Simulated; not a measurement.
# LiBrIn, a composed functional: a self-consistent calculation at fixed positions

Program: an electronic-structure code (development build), plane waves with its own PAW datasets. The cell is a known structure type with other elements put in, then strained and with its atoms displaced. It was generated, and needn't be a real material.

## Input

Lengths are in Å, energies in eV and positions fractional. Keys for the starting density, mixing and convergence are left out.

```yaml
crystal:
  lattice:
    - [0.098014, 3.385777, 3.441744]
    - [3.419207, 0.060379, 3.479378]
    - [3.486523, 3.490728, -0.006938]
  atoms:
    - { symbol: Li, position: [0.503387, 0.49415, 0.516912] }
    - { symbol: Br, position: [0.987153, 0.008391, 0.00734] }
    - { symbol: In, position: [0.262556, 0.244853, 0.243046] }
kpoints:
  mp_grid: { grid: [5, 5, 5], shift: [0.0, 0.0, 0.0] }
magnetization:
  spin_polarized: false
scf:
  occupations: { method: tetrahedron }
  lower_state_search: "off"
hamiltonian:
  pseudopotentials: { kind: paw }
  xc: { exchange: { b88: 0.38, pbe: 0.62 }, correlation: lyp }
basis:
  ecutwfc: 420
```

## Result

- Free energy: -8594.3749 eV per cell, -2864.7916 eV per atom (its zero depends on the PAW datasets)
- Valence electrons: 23
- k-points at the start of the run: 63
- Spin: not polarised

Electrons near each atom are the smooth valence density's integral over a sphere (radii in Å: Li 1.40, Br 1.40, In 1.40). The spheres may overlap, only waves up to 11 Å⁻¹ are summed, and the values aren't ionic charges.

| Atom | Electrons |
|---|---|
| Li 1 | 2.44 |
| Br 2 | 6.07 |
| In 3 | 11.46 |

Long-wave Fourier components of the smooth valence density, as its integral over the cell times exp(-iG·r), in electrons:

| h k l | d, Å | Re | Im |
|---|---|---|---|
| 0 0 1 | 4.024 | 2.62 | -9.30 |
| 1 1 1 | 4.013 | 2.23 | 9.44 |
| 0 1 0 | 3.918 | 2.42 | -9.47 |
| 1 0 0 | 3.861 | 1.38 | -8.73 |
| 1 1 0 | 3.464 | -2.94 | 0.51 |
| 1 0 1 | 3.405 | -2.96 | 0.17 |
| 0 1 1 | 3.401 | -2.94 | -1.12 |
| 1 1 2 | 2.467 | 9.61 | -0.19 |
| 0 1 -1 | 2.444 | 9.51 | 0.16 |
| 1 2 1 | 2.438 | 9.50 | -0.03 |
| 1 0 -1 | 2.415 | 9.31 | -0.36 |
| 2 1 1 | 2.412 | 9.34 | -0.54 |
| 1 -1 0 | 2.350 | 8.97 | -0.52 |
| 1 1 -1 | 2.094 | -0.99 | -5.13 |

This state isn't known to be the ground state.
